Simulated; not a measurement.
# Cu6Al2, PBEsol: a self-consistent calculation at fixed positions

Program: an electronic-structure code (development build), plane waves with its own PAW datasets. The cell is a known structure type with other elements put in, at an estimated volume. It was generated, and needn't be a real material.

## Input

Lengths are in Å, energies in eV and positions fractional. Keys for the starting density, mixing and convergence are left out.

```yaml
crystal:
  lattice:
    - [2.80499522, 4.85839427, 0.0]
    - [-2.80499522, 4.85839427, 0.0]
    - [0.0, 0.0, 4.53938191]
  atoms:
    - { symbol: Cu, position: [0.8333, 0.3334, 0.25], spin: 1, spin_axis: [-0.62494, 0.20057, -0.75447] }
    - { symbol: Cu, position: [0.6666, 0.1667, 0.75], spin: 1, spin_axis: [-0.06188, 0.60866, -0.79102] }
    - { symbol: Cu, position: [0.8333, 0.8333, 0.25], spin: 1, spin_axis: [-0.21362, 0.5804, 0.78582] }
    - { symbol: Cu, position: [0.1667, 0.6666, 0.75], spin: 1, spin_axis: [0.46093, -0.45394, 0.76255] }
    - { symbol: Cu, position: [0.3334, 0.8333, 0.25], spin: 1, spin_axis: [0.92953, 0.323, -0.17787] }
    - { symbol: Cu, position: [0.1667, 0.1667, 0.75], spin: 1, spin_axis: [0.6085, -0.57602, -0.54583] }
    - { symbol: Al, position: [0.3333, 0.3334, 0.25] }
    - { symbol: Al, position: [0.6666, 0.6667, 0.75] }
kpoints:
  mp_grid: { grid: [4, 4, 4], shift: [0.0, 0.0, 0.0] }
magnetization:
  noncollinear: true
  spin_orbit: false
scf:
  occupations: { method: gaussian, width: 0.0162 }
hamiltonian:
  pseudopotentials: { kind: paw }
  xc: pbesol
basis:
  ecutwfc: 420
```

## Result

- Free energy: -40581.0115 eV per cell, -5072.6264 eV per atom (its zero depends on the PAW datasets)
- Energy extrapolated to zero smearing: -40581.0111 eV per cell
- Valence electrons: 120
- k-points at the start of the run: 48
- Spin: spinor wavefunctions, with every site's spin moment under 0.01 μB

Electrons near each atom are the smooth valence density's integral over a sphere (radii in Å: Cu 1.40, Al 1.40). The spheres may overlap, only waves up to 11 Å⁻¹ are summed, and the values aren't ionic charges.

| Atom | Electrons |
|---|---|
| Cu 1 | 18.34 |
| Cu 2 | 18.34 |
| Cu 3 | 18.34 |
| Cu 4 | 18.34 |
| Cu 5 | 18.34 |
| Cu 6 | 18.34 |
| Al 7 | 1.86 |
| Al 8 | 1.86 |

Long-wave Fourier components of the smooth valence density, as its integral over the cell times exp(-iG·r), in electrons:

| h k l | d, Å | Re | Im |
|---|---|---|---|
| 1 1 0 | 4.858 | 15.4 | 0.00 |
| 1 0 0 | 4.858 | 15.4 | 0.00 |
| 0 1 0 | 4.858 | 15.4 | 0.00 |
| 1 1 1 | 3.317 | -25.2 | 0.00 |
| 1 1 -1 | 3.317 | 25.2 | 0.00 |
| 1 0 1 | 3.317 | 25.2 | 0.00 |
| 1 0 -1 | 3.317 | -25.2 | 0.00 |
| 0 1 1 | 3.317 | 25.2 | 0.00 |
| 0 1 -1 | 3.317 | -25.2 | 0.00 |
| 2 1 0 | 2.805 | -27.5 | 0.00 |
| 1 2 0 | 2.805 | -27.5 | 0.00 |
| 1 -1 0 | 2.805 | -27.5 | 0.00 |
| 2 2 0 | 2.429 | -39.0 | 0.00 |
| 2 0 0 | 2.429 | -39.0 | 0.00 |

This state isn't known to be the ground state.
